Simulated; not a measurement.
# BGeBr4Li, PBE: a self-consistent calculation at fixed positions

Program: an electronic-structure code (development build), plane waves with its own PAW datasets. The cell is a known structure type with other elements put in, at an estimated volume. It was generated, and needn't be a real material.

## Input

Lengths are in Å, energies in eV and positions fractional. Keys for the starting density, mixing and convergence are left out.

```yaml
crystal:
  lattice:
    - [-4.35711, 4.353006, 0.0]
    - [0.0, 4.353006, 4.708633]
    - [4.35711, 4.353006, 0.0]
  atoms:
    - { symbol: B, position: [0.254, 0.492, 0.254] }
    - { symbol: Ge, position: [0.75, 0.5, 0.75] }
    - { symbol: Br, position: [0.615, 0.284, 0.101] }
    - { symbol: Br, position: [0.101, 0.284, 0.615] }
    - { symbol: Br, position: [0.857, 0.78, 0.857] }
    - { symbol: Br, position: [0.363, 0.78, 0.363] }
    - { symbol: Li, position: [0.008, 0.984, 0.008] }
kpoints:
  mp_grid: { grid: [4, 4, 4], shift: [0.0, 0.0, 0.0] }
magnetization:
  spin_polarized: false
scf:
  occupations: { method: gaussian, width: 0.0535 }
  lower_state_search: "off"
hamiltonian:
  pseudopotentials: { kind: paw }
  xc: pbe
basis:
  ecutwfc: 420
```

## Result

- Free energy: -15787.4441 eV per cell, -2255.3492 eV per atom (its zero depends on the PAW datasets)
- Energy extrapolated to zero smearing: -15787.4427 eV per cell
- Valence electrons: 48
- k-points at the start of the run: 18
- Spin: not polarised

Electrons near each atom are the smooth valence density's integral over a sphere (radii in Å: B 1.15, Ge 1.40, Br 1.40, Li 1.40). The spheres may overlap, only waves up to 11 Å⁻¹ are summed, and the values aren't ionic charges.

| Atom | Electrons |
|---|---|
| B 1 | 2.12 |
| Ge 2 | 12.99 |
| Br 3 | 6.14 |
| Br 4 | 6.14 |
| Br 5 | 6.09 |
| Br 6 | 6.09 |
| Li 7 | 3.15 |

Long-wave Fourier components of the smooth valence density, as its integral over the cell times exp(-iG·r), in electrons:

| h k l | d, Å | Re | Im |
|---|---|---|---|
| 0 0 1 | 5.154 | 2.45 | 10.1 |
| 0 1 1 | 5.154 | 2.45 | -10.1 |
| 1 0 0 | 5.154 | 2.45 | 10.1 |
| 1 1 0 | 5.154 | 2.45 | -10.1 |
| 0 1 0 | 4.709 | -11.6 | 0.26 |
| 1 0 -1 | 4.357 | 15.4 | 0.00 |
| 1 1 1 | 4.353 | 15.3 | 0.00 |
| 1 -1 -1 | 3.198 | -6.82 | -12.6 |
| 1 1 -1 | 3.198 | -6.82 | 12.6 |
| 1 2 1 | 3.196 | -11.9 | -12.3 |
| 1 0 1 | 3.196 | -11.9 | 12.3 |
| 0 1 2 | 3.079 | 1.11 | 0.00 |
| 2 1 0 | 3.079 | 1.11 | 0.00 |
| 0 1 -1 | 2.797 | 1.57 | 8.26 |

This state isn't known to be the ground state.
